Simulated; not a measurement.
# Pb2V2O6, r2SCAN +U: a self-consistent calculation at fixed positions

Program: an electronic-structure code (development build), plane waves with its own PAW datasets. The cell matches entry 4004043 of the Crystallography Open Database, at 1.014 times its volume per atom.

## Input

Lengths are in Å, energies in eV and positions fractional. Keys for the starting density, mixing and convergence are left out.

```yaml
crystal:
  lattice:
    - [3.8244909, 0.0, 0.0]
    - [0.0, 3.8244909, 0.0]
    - [0.0, 0.0, 9.4390301]
  atoms:
    - { symbol: Pb, position: [0.0, 0.0, 0.0] }
    - { symbol: Pb, position: [0.0, 0.0, 0.5] }
    - { symbol: V, position: [0.5, 0.5, 0.2837] }
    - { symbol: V, position: [0.5, 0.5, 0.7837] }
    - { symbol: O, position: [0.5, 0.5, 0.1051] }
    - { symbol: O, position: [0.5, 0.5, 0.6051] }
    - { symbol: O, position: [0.5, 0.0, 0.34575] }
    - { symbol: O, position: [0.5, 0.0, 0.84575] }
    - { symbol: O, position: [0.0, 0.5, 0.34575] }
    - { symbol: O, position: [0.0, 0.5, 0.84575] }
kpoints:
  mp_grid: { grid: [5, 5, 2], shift: [0.0, 0.0, 0.0] }
magnetization:
  spin_polarized: true
scf:
  occupations: { method: fermi_dirac }
hamiltonian:
  pseudopotentials: { kind: paw }
  xc: r2scan
  hubbard:
    projectors: all-electron-ortho-atomic
    sites: [{ species: V, l: d, u_eff: 3.86 }]
basis:
  ecutwfc: 500
```

## Result

- Free energy: -33086.6582 eV per cell, -3308.6658 eV per atom (its zero depends on the PAW datasets)
- Energy extrapolated to zero smearing: -33086.6582 eV per cell
- Valence electrons: 90
- k-points at the start of the run: 12
- Spin: collinear
- Total spin moment of the cell: about 2.0 μB

Electrons near each atom are the smooth valence density's integral over a sphere (radii in Å: Pb 1.40, V 1.40, O 0.95). The spheres may overlap, only waves up to 11 Å⁻¹ are summed, and the values aren't ionic charges. The spin moments are the program's own, from other spheres that don't overlap.

| Atom | Electrons | Spin moment, μB |
|---|---|---|
| Pb 1 | 11.89 | 0.00 |
| Pb 2 | 11.89 | 0.00 |
| V 3 | 13.15 | 0.80 |
| V 4 | 13.15 | 0.80 |
| O 5 | 5.71 | -0.12 |
| O 6 | 5.71 | -0.12 |
| O 7 | 5.74 | -0.01 |
| O 8 | 5.74 | -0.01 |
| O 9 | 5.74 | -0.01 |
| O 10 | 5.74 | -0.01 |

Long-wave Fourier components of the smooth valence density, as its integral over the cell times exp(-iG·r), in electrons:

| h k l | d, Å | Re | Im |
|---|---|---|---|
| 0 0 2 | 4.720 | -3.26 | 18.1 |
| 0 1 0 | 3.825 | -10.4 | 0.00 |
| 1 0 0 | 3.825 | -10.4 | 0.00 |
| 0 1 2 | 2.971 | 27.4 | 1.99 |
| 0 1 -2 | 2.971 | 27.4 | -1.99 |
| 1 0 2 | 2.971 | 27.4 | 1.99 |
| 1 0 -2 | 2.971 | 27.4 | -1.99 |
| 1 1 0 | 2.704 | 19.9 | 0.00 |
| 1 -1 0 | 2.704 | 19.9 | 0.00 |
| 0 0 4 | 2.360 | 2.56 | -23.9 |
| 1 1 2 | 2.346 | 6.04 | -15.7 |
| 1 1 -2 | 2.346 | 6.04 | 15.7 |
| 1 -1 2 | 2.346 | 6.04 | -15.7 |
| 1 -1 -2 | 2.346 | 6.04 | 15.7 |

This state isn't known to be the ground state.
